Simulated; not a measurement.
# O8As2Dy2, PBE: a self-consistent calculation at fixed positions

Program: an electronic-structure code (development build), plane waves with its own PAW datasets. The cell matches entry 1530308 of the Crystallography Open Database, at 1.031 times its volume per atom.

## Input

Lengths are in Å, energies in eV and positions fractional. Keys for the starting density, mixing and convergence are left out.

```yaml
crystal:
  lattice:
    - [-3.567579, 3.567579, 3.184202]
    - [3.567579, -3.567579, 3.184202]
    - [3.567579, 3.567579, -3.184202]
  atoms:
    - { symbol: O, position: [0.508, 0.327, 0.181] }
    - { symbol: O, position: [0.077, 0.396, 0.319] }
    - { symbol: O, position: [0.146, 0.327, 0.819] }
    - { symbol: O, position: [0.077, 0.758, 0.681] }
    - { symbol: O, position: [0.242, 0.923, 0.319] }
    - { symbol: O, position: [0.673, 0.492, 0.819] }
    - { symbol: O, position: [0.604, 0.923, 0.681] }
    - { symbol: O, position: [0.673, 0.854, 0.181] }
    - { symbol: As, position: [0.5, 0.5, 0.0] }
    - { symbol: As, position: [0.25, 0.75, 0.5] }
    - { symbol: Dy, position: [0.0, 0.0, 0.0] }
    - { symbol: Dy, position: [0.75, 0.25, 0.5] }
kpoints:
  mp_grid: { grid: [4, 4, 4], shift: [0.5, 0.5, 0.5] }
magnetization:
  spin_polarized: false
scf:
  occupations: { method: fermi_dirac }
  lower_state_search: "off"
hamiltonian:
  pseudopotentials: { kind: paw }
  xc: pbe
basis:
  ecutwfc: 420
```

## Result

- Free energy: -35461.3324 eV per cell, -2955.1110 eV per atom (its zero depends on the PAW datasets)
- Energy extrapolated to zero smearing: -35460.4981 eV per cell
- Valence electrons: 118
- k-points at the start of the run: 11
- Spin: not polarised

Electrons near each atom are the smooth valence density's integral over a sphere (radii in Å: O 0.95, As 1.40, Dy 1.40). The spheres may overlap, only waves up to 11 Å⁻¹ are summed, and the values aren't ionic charges.

| Atom | Electrons |
|---|---|
| O 1 | 5.79 |
| O 2 | 5.79 |
| O 3 | 5.79 |
| O 4 | 5.79 |
| O 5 | 5.79 |
| O 6 | 5.79 |
| O 7 | 5.79 |
| O 8 | 5.79 |
| As 9 | 16.71 |
| As 10 | 16.71 |
| Dy 11 | 17.80 |
| Dy 12 | 17.80 |

Long-wave Fourier components of the smooth valence density, as its integral over the cell times exp(-iG·r), in electrons:

| h k l | d, Å | Re | Im |
|---|---|---|---|
| 0 1 0 | 4.751 | 2.22 | -2.22 |
| 0 1 -1 | 4.751 | 2.22 | 2.22 |
| 1 0 0 | 4.751 | 2.22 | 2.22 |
| 1 0 -1 | 4.751 | 2.22 | -2.22 |
| 1 -1 -1 | 3.568 | 56.4 | 0.00 |
| 1 -1 1 | 3.568 | 56.4 | 0.00 |
| 0 1 1 | 2.853 | -4.62 | -4.62 |
| 1 -2 0 | 2.853 | -4.62 | 4.62 |
| 1 -2 1 | 2.853 | -4.62 | -4.62 |
| 2 -1 0 | 2.853 | -4.62 | 4.62 |
| 2 -1 -1 | 2.853 | -4.62 | -4.62 |
| 0 1 -2 | 2.853 | -4.62 | 4.62 |
| 1 0 1 | 2.853 | -4.62 | 4.62 |
| 1 0 -2 | 2.853 | -4.62 | -4.62 |

This state isn't known to be the ground state.
